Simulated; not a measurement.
# S8BiCr5, a composed functional: a self-consistent calculation at fixed positions

Program: an electronic-structure code (development build), plane waves with its own PAW datasets. The cell is a known structure type with other elements put in, at an estimated volume. It was generated, and needn't be a real material.

## Input

Lengths are in Å, energies in eV and positions fractional. Keys for the starting density, mixing and convergence are left out.

```yaml
crystal:
  lattice:
    - [0.0, 3.384616, 0.0]
    - [8.743428, -1.692308, 0.0]
    - [2.158879, 0.0, -8.205831]
  atoms:
    - { symbol: S, position: [0.2391, 0.4782, 0.8451] }
    - { symbol: S, position: [0.7609, 0.5218, 0.1549] }
    - { symbol: Bi, position: [0.5, 0.0, 0.5] }
    - { symbol: S, position: [0.1695, 0.339, 0.5131] }
    - { symbol: S, position: [0.8305, 0.661, 0.4869] }
    - { symbol: S, position: [0.0869, 0.1738, 0.1724] }
    - { symbol: S, position: [0.9131, 0.8262, 0.8276] }
    - { symbol: S, position: [0.5752, 0.1504, 0.8438] }
    - { symbol: S, position: [0.4248, 0.8496, 0.1562] }
    - { symbol: Cr, position: [0.2949, 0.5898, 0.3354] }
    - { symbol: Cr, position: [0.7051, 0.4102, 0.6646] }
    - { symbol: Cr, position: [0.3422, 0.6844, 0.9823] }
    - { symbol: Cr, position: [0.6578, 0.3156, 0.0177] }
    - { symbol: Cr, position: [0.0, 0.0, 0.0] }
kpoints:
  mp_grid: { grid: [5, 2, 3], shift: [0.0, 0.0, 0.5] }
magnetization:
  spin_polarized: false
scf:
  occupations: { method: fermi_dirac }
  lower_state_search: "off"
hamiltonian:
  pseudopotentials: { kind: paw }
  xc: { exchange: { slater: 0.84, rpbe: 0.16 }, correlation: lyp }
basis:
  ecutwfc: 420
```

## Result

- Free energy: -35504.1232 eV per cell, -2536.0088 eV per atom (its zero depends on the PAW datasets)
- Energy extrapolated to zero smearing: -35503.7782 eV per cell
- Valence electrons: 133
- k-points at the start of the run: 16
- Spin: not polarised

Electrons near each atom are the smooth valence density's integral over a sphere (radii in Å: S 1.32, Bi 1.40, Cr 1.40). The spheres may overlap, only waves up to 11 Å⁻¹ are summed, and the values aren't ionic charges.

| Atom | Electrons |
|---|---|
| S 1 | 5.44 |
| S 2 | 5.44 |
| Bi 3 | 12.58 |
| S 4 | 5.39 |
| S 5 | 5.39 |
| S 6 | 5.39 |
| S 7 | 5.39 |
| S 8 | 5.48 |
| S 9 | 5.48 |
| Cr 10 | 13.70 |
| Cr 11 | 13.70 |
| Cr 12 | 13.73 |
| Cr 13 | 13.73 |
| Cr 14 | 13.76 |

Long-wave Fourier components of the smooth valence density, as its integral over the cell times exp(-iG·r), in electrons:

| h k l | d, Å | Re | Im |
|---|---|---|---|
| 0 1 0 | 8.456 | -11.2 | 0.00 |
| 0 0 1 | 8.206 | 18.6 | 0.00 |
| 0 1 1 | 6.819 | 15.8 | 0.00 |
| 0 1 -1 | 5.258 | -3.40 | 0.00 |
| 0 2 0 | 4.228 | 13.0 | 0.00 |
| 0 2 1 | 4.221 | -32.3 | 0.00 |
| 0 1 2 | 4.127 | 1.74 | 0.00 |
| 0 0 2 | 4.103 | 29.7 | 0.00 |
| 0 2 -1 | 3.421 | 1.91 | 0.00 |
| 0 2 2 | 3.410 | 19.2 | 0.00 |
| 0 1 -2 | 3.370 | 28.6 | 0.00 |
| 1 0 0 | 3.319 | -11.9 | 0.00 |
| 1 -1 0 | 3.319 | -11.9 | 0.00 |
| 1 0 1 | 3.131 | -6.75 | 0.00 |

This state isn't known to be the ground state.
